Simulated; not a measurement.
# VPbCl3, PBE0: a self-consistent calculation at fixed positions

Program: an electronic-structure code (development build), plane waves with its own PAW datasets. The cell is a known structure type with other elements put in, at an estimated volume. It was generated, and needn't be a real material.

## Input

Lengths are in Å, energies in eV and positions fractional. Keys for the starting density, mixing and convergence are left out.

```yaml
crystal:
  lattice:
    - [4.78872302, 0.0, 0.0]
    - [0.0, 4.78872302, 0.0]
    - [0.0, 0.0, 5.09652967]
  atoms:
    - { symbol: V, position: [0.0, 0.0, 0.0337], spin: 2.0 }
    - { symbol: Pb, position: [0.5, 0.5, 0.5] }
    - { symbol: Cl, position: [0.0, 0.0, 0.6088] }
    - { symbol: Cl, position: [0.5, 0.0, 0.1123] }
    - { symbol: Cl, position: [0.0, 0.5, 0.1123] }
kpoints:
  mp_grid: { grid: [4, 4, 4], shift: [0, 0, 0] }
magnetization:
  spin_polarized: true
scf:
  occupations: { method: fermi_dirac, width: 0.0381 }
hamiltonian:
  pseudopotentials: { kind: paw }
  xc: pbe0
basis:
  ecutwfc: 420
```

## Result

- Free energy: -18063.8310 eV per cell, -3612.7662 eV per atom (its zero depends on the PAW datasets)
- Energy extrapolated to zero smearing: -18063.8293 eV per cell
- Valence electrons: 48
- k-points at the start of the run: 18
- Spin: collinear
- Total spin moment of the cell: about 3.6 μB

Electrons near each atom are the smooth valence density's integral over a sphere (radii in Å: V 1.40, Pb 1.40, Cl 1.28). The spheres may overlap, only waves up to 11 Å⁻¹ are summed, and the values aren't ionic charges. The spin moments are the program's own, from other spheres that don't overlap.

| Atom | Electrons | Spin moment, μB |
|---|---|---|
| V 1 | 12.21 | 2.25 |
| Pb 2 | 11.78 | 0.24 |
| Cl 3 | 6.34 | 0.03 |
| Cl 4 | 6.31 | 0.02 |
| Cl 5 | 6.31 | 0.02 |

Long-wave Fourier components of the smooth valence density, as its integral over the cell times exp(-iG·r), in electrons:

| h k l | d, Å | Re | Im |
|---|---|---|---|
| 0 0 1 | 5.096 | 3.89 | -5.86 |
| 0 1 0 | 4.789 | 5.41 | 0.00 |
| 1 0 0 | 4.789 | 5.41 | 0.00 |
| 0 1 1 | 3.490 | 14.2 | 0.82 |
| 0 1 -1 | 3.490 | 14.2 | -0.82 |
| 1 0 1 | 3.490 | 14.2 | 0.82 |
| 1 0 -1 | 3.490 | 14.2 | -0.82 |
| 1 1 0 | 3.386 | 13.2 | 0.00 |
| 1 -1 0 | 3.386 | 13.2 | 0.00 |
| 1 1 1 | 2.820 | -6.46 | 4.56 |
| 1 1 -1 | 2.820 | -6.46 | -4.56 |
| 1 -1 1 | 2.820 | -6.46 | 4.56 |
| 1 -1 -1 | 2.820 | -6.46 | -4.56 |
| 0 0 2 | 2.548 | 14.3 | -10.9 |

This state isn't known to be the ground state.
